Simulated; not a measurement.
# K2H8Ag2, r2SCAN: a self-consistent calculation at fixed positions

Program: an electronic-structure code (development build), plane waves with its own PAW datasets. The cell is a known structure type with other elements put in, then strained and with its atoms displaced. It was generated, and needn't be a real material.

## Input

Lengths are in Å, energies in eV and positions fractional. Keys for the starting density, mixing and convergence are left out.

```yaml
crystal:
  lattice:
    - [5.086214, 0.062622, 0.00986]
    - [-1.404048, 6.551488, -0.084763]
    - [-0.025808, -1.652465, 5.055932]
  atoms:
    - { symbol: K, position: [0.181788, 0.786709, 0.439241] }
    - { symbol: K, position: [0.801347, 0.166586, 0.508005] }
    - { symbol: H, position: [0.086531, 0.08764, 0.063694] }
    - { symbol: H, position: [0.940922, 0.898673, 0.943347] }
    - { symbol: H, position: [0.296191, 0.248778, 0.726848] }
    - { symbol: H, position: [0.698792, 0.763619, 0.285055] }
    - { symbol: H, position: [0.530734, 0.215793, 0.110129] }
    - { symbol: H, position: [0.453291, 0.77259, 0.900266] }
    - { symbol: H, position: [0.192978, 0.448415, 0.125739] }
    - { symbol: H, position: [0.765265, 0.518454, 0.872665] }
    - { symbol: Ag, position: [0.2256, 0.224468, 0.018638] }
    - { symbol: Ag, position: [0.726185, 0.746778, 0.958767] }
kpoints:
  mp_grid: { grid: [4, 3, 4], shift: [0.5, 0.0, 0.0] }
magnetization:
  spin_polarized: false
scf:
  occupations: { method: cold, width: 0.0106 }
  lower_state_search: "off"
hamiltonian:
  pseudopotentials: { kind: paw }
  xc: r2scan
basis:
  ecutwfc: 500
```

## Result

- Free energy: -18408.5326 eV per cell, -1534.0444 eV per atom (its zero depends on the PAW datasets)
- Energy extrapolated to zero smearing: -18408.5326 eV per cell
- Valence electrons: 64
- k-points at the start of the run: 24
- Spin: not polarised

Electrons near each atom are the smooth valence density's integral over a sphere (radii in Å: K 1.40, H 0.66, Ag 1.40). The spheres may overlap, only waves up to 11 Å⁻¹ are summed, and the values aren't ionic charges.

| Atom | Electrons |
|---|---|
| K 1 | 7.85 |
| K 2 | 7.86 |
| H 3 | 1.44 |
| H 4 | 0.88 |
| H 5 | 0.68 |
| H 6 | 0.66 |
| H 7 | 0.64 |
| H 8 | 0.74 |
| H 9 | 0.75 |
| H 10 | 0.71 |
| Ag 11 | 19.01 |
| Ag 12 | 18.88 |

Long-wave Fourier components of the smooth valence density, as its integral over the cell times exp(-iG·r), in electrons:

| h k l | d, Å | Re | Im |
|---|---|---|---|
| 0 1 0 | 6.218 | 7.93 | 0.90 |
| 0 0 1 | 5.035 | 22.1 | -0.05 |
| 1 0 0 | 4.973 | 4.71 | 0.12 |
| 0 1 -1 | 4.729 | 0.77 | 0.45 |
| 1 -1 0 | 4.356 | 23.7 | 2.64 |
| 1 0 -1 | 3.677 | 3.50 | 0.54 |
| 1 -1 1 | 3.593 | 34.7 | 3.88 |
| 1 1 0 | 3.538 | -17.1 | -4.52 |
| 1 0 1 | 3.414 | -10.1 | -2.70 |
| 0 1 1 | 3.412 | -4.49 | -1.28 |
| 1 1 -1 | 3.282 | -36.4 | -5.21 |
| 0 2 -1 | 3.136 | -17.5 | -1.83 |
| 0 2 0 | 3.109 | -33.3 | -6.42 |
| 1 -1 -1 | 3.060 | 33.2 | -2.68 |

This state isn't known to be the ground state.
